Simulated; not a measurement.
# Na4Al2Bi2, r2SCANh: a self-consistent calculation at fixed positions

Program: an electronic-structure code (development build), plane waves with its own PAW datasets. The cell is a known structure type with other elements put in, at an estimated volume. It was generated, and needn't be a real material.

## Input

Lengths are in Å, energies in eV and positions fractional. Keys for the starting density, mixing and convergence are left out.

```yaml
crystal:
  lattice:
    - [5.117635, 0.0, 0.0]
    - [-2.558817, 4.432002, 0.0]
    - [0.0, 0.0, 10.186196]
  atoms:
    - { symbol: Na, position: [0.3333, 0.6667, 0.5808] }
    - { symbol: Na, position: [0.6666, 0.3333, 0.0808] }
    - { symbol: Na, position: [0.3333, 0.6667, 0.9192] }
    - { symbol: Na, position: [0.6667, 0.3334, 0.4192] }
    - { symbol: Al, position: [0.0, 0.0, 0.25] }
    - { symbol: Al, position: [0.0, 0.0, 0.75] }
    - { symbol: Bi, position: [0.3333, 0.6667, 0.25] }
    - { symbol: Bi, position: [0.6666, 0.3333, 0.75] }
kpoints:
  mp_grid: { grid: [3, 3, 1], shift: [0, 0, 0] }
magnetization:
  spin_polarized: false
scf:
  occupations: { method: fermi_dirac, width: 0.0286 }
hamiltonian:
  pseudopotentials: { kind: paw }
  xc: r2scanh
basis:
  ecutwfc: 500
```

## Result

The hybrid ran on the mesh above. Its free energy and density were then corrected to a 4×4×2 mesh, by adding the change that an r2SCAN run showed between the two meshes.

- Free energy: -31855.7114 eV per cell, -3981.9639 eV per atom (its zero depends on the PAW datasets)
- Valence electrons: 72
- k-points at the start of the run: 5
- Spin: not polarised

Electrons near each atom are the smooth valence density's integral over a sphere (radii in Å: Na 1.40, Al 1.40, Bi 1.40). The spheres may overlap, only waves up to 11 Å⁻¹ are summed, and the values aren't ionic charges.

| Atom | Electrons |
|---|---|
| Na 1 | 8.23 |
| Na 2 | 8.23 |
| Na 3 | 8.23 |
| Na 4 | 8.23 |
| Al 5 | 1.77 |
| Al 6 | 1.77 |
| Bi 7 | 12.92 |
| Bi 8 | 12.92 |

Long-wave Fourier components of the smooth valence density, as its integral over the cell times exp(-iG·r), in electrons:

| h k l | d, Å | Re | Im |
|---|---|---|---|
| 0 0 2 | 5.093 | -10.5 | 0.00 |
| 1 0 0 | 4.432 | -23.1 | -0.01 |
| 0 1 0 | 4.432 | -23.1 | 0.00 |
| 1 -1 0 | 4.432 | -23.2 | -0.01 |
| 1 0 1 | 4.064 | -5.56 | -0.01 |
| 1 0 -1 | 4.064 | 5.56 | 0.00 |
| 0 1 1 | 4.064 | 5.57 | 0.00 |
| 0 1 -1 | 4.064 | -5.56 | 0.00 |
| 1 -1 1 | 4.064 | 5.49 | 0.00 |
| 1 -1 -1 | 4.064 | -5.49 | 0.00 |
| 1 0 2 | 3.343 | 0.28 | 0.00 |
| 1 0 -2 | 3.343 | 0.29 | 0.00 |
| 0 1 2 | 3.343 | 0.28 | 0.00 |
| 0 1 -2 | 3.343 | 0.28 | 0.00 |

This state isn't known to be the ground state.
